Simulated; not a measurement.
# InTl2I6, PBE: a self-consistent calculation at fixed positions

Program: an electronic-structure code (development build), plane waves with its own PAW datasets. The cell is a known structure type with other elements put in, at an estimated volume. It was generated, and needn't be a real material.

## Input

Lengths are in Å, energies in eV and positions fractional. Keys for the starting density, mixing and convergence are left out.

```yaml
crystal:
  lattice:
    - [0.0, 5.654092, 5.654092]
    - [5.654092, 0.0, 5.654092]
    - [5.654092, 5.654092, 0.0]
  atoms:
    - { symbol: In, position: [0.0, 0.0, 0.0] }
    - { symbol: Tl, position: [0.25, 0.25, 0.25] }
    - { symbol: Tl, position: [0.75, 0.75, 0.75] }
    - { symbol: I, position: [0.76, 0.24, 0.24] }
    - { symbol: I, position: [0.24, 0.76, 0.24] }
    - { symbol: I, position: [0.24, 0.76, 0.76] }
    - { symbol: I, position: [0.76, 0.24, 0.76] }
    - { symbol: I, position: [0.24, 0.24, 0.76] }
    - { symbol: I, position: [0.76, 0.76, 0.24] }
kpoints:
  mp_grid: { grid: [3, 3, 3], shift: [0.0, 0.0, 0.0] }
magnetization:
  spin_polarized: false
scf:
  occupations: { method: fermi_dirac, width: 0.0186 }
  lower_state_search: "off"
hamiltonian:
  pseudopotentials: { kind: paw }
  xc: pbe
basis:
  ecutwfc: 420
```

## Result

- Free energy: -73566.4354 eV per cell, -8174.0484 eV per atom (its zero depends on the PAW datasets)
- Energy extrapolated to zero smearing: -73566.4277 eV per cell
- Valence electrons: 141
- k-points at the start of the run: 4
- Spin: not polarised

Electrons near each atom are the smooth valence density's integral over a sphere (radii in Å: In 1.40, Tl 1.40, I 1.40). The spheres may overlap, only waves up to 11 Å⁻¹ are summed, and the values aren't ionic charges.

| Atom | Electrons |
|---|---|
| In 1 | 11.66 |
| Tl 2 | 11.07 |
| Tl 3 | 11.07 |
| I 4 | 15.12 |
| I 5 | 15.12 |
| I 6 | 15.12 |
| I 7 | 15.12 |
| I 8 | 15.12 |
| I 9 | 15.12 |

Long-wave Fourier components of the smooth valence density, as its integral over the cell times exp(-iG·r), in electrons:

| h k l | d, Å | Re | Im |
|---|---|---|---|
| 0 1 0 | 6.529 | 16.9 | 0.00 |
| 1 0 0 | 6.529 | 16.9 | 0.00 |
| 0 0 1 | 6.529 | 16.9 | 0.00 |
| 1 1 1 | 6.529 | 16.9 | 0.00 |
| 0 1 1 | 5.654 | 18.9 | 0.00 |
| 1 0 1 | 5.654 | 18.9 | 0.00 |
| 1 1 0 | 5.654 | 18.9 | 0.00 |
| 1 -1 0 | 3.998 | 2.18 | 0.00 |
| 0 1 -1 | 3.998 | 2.18 | 0.00 |
| 1 0 -1 | 3.998 | 2.18 | 0.00 |
| 1 2 1 | 3.998 | 2.18 | 0.00 |
| 2 1 1 | 3.998 | 2.18 | 0.00 |
| 1 1 2 | 3.998 | 2.18 | 0.00 |
| 0 1 2 | 3.409 | 6.93 | 0.00 |

This state isn't known to be the ground state.
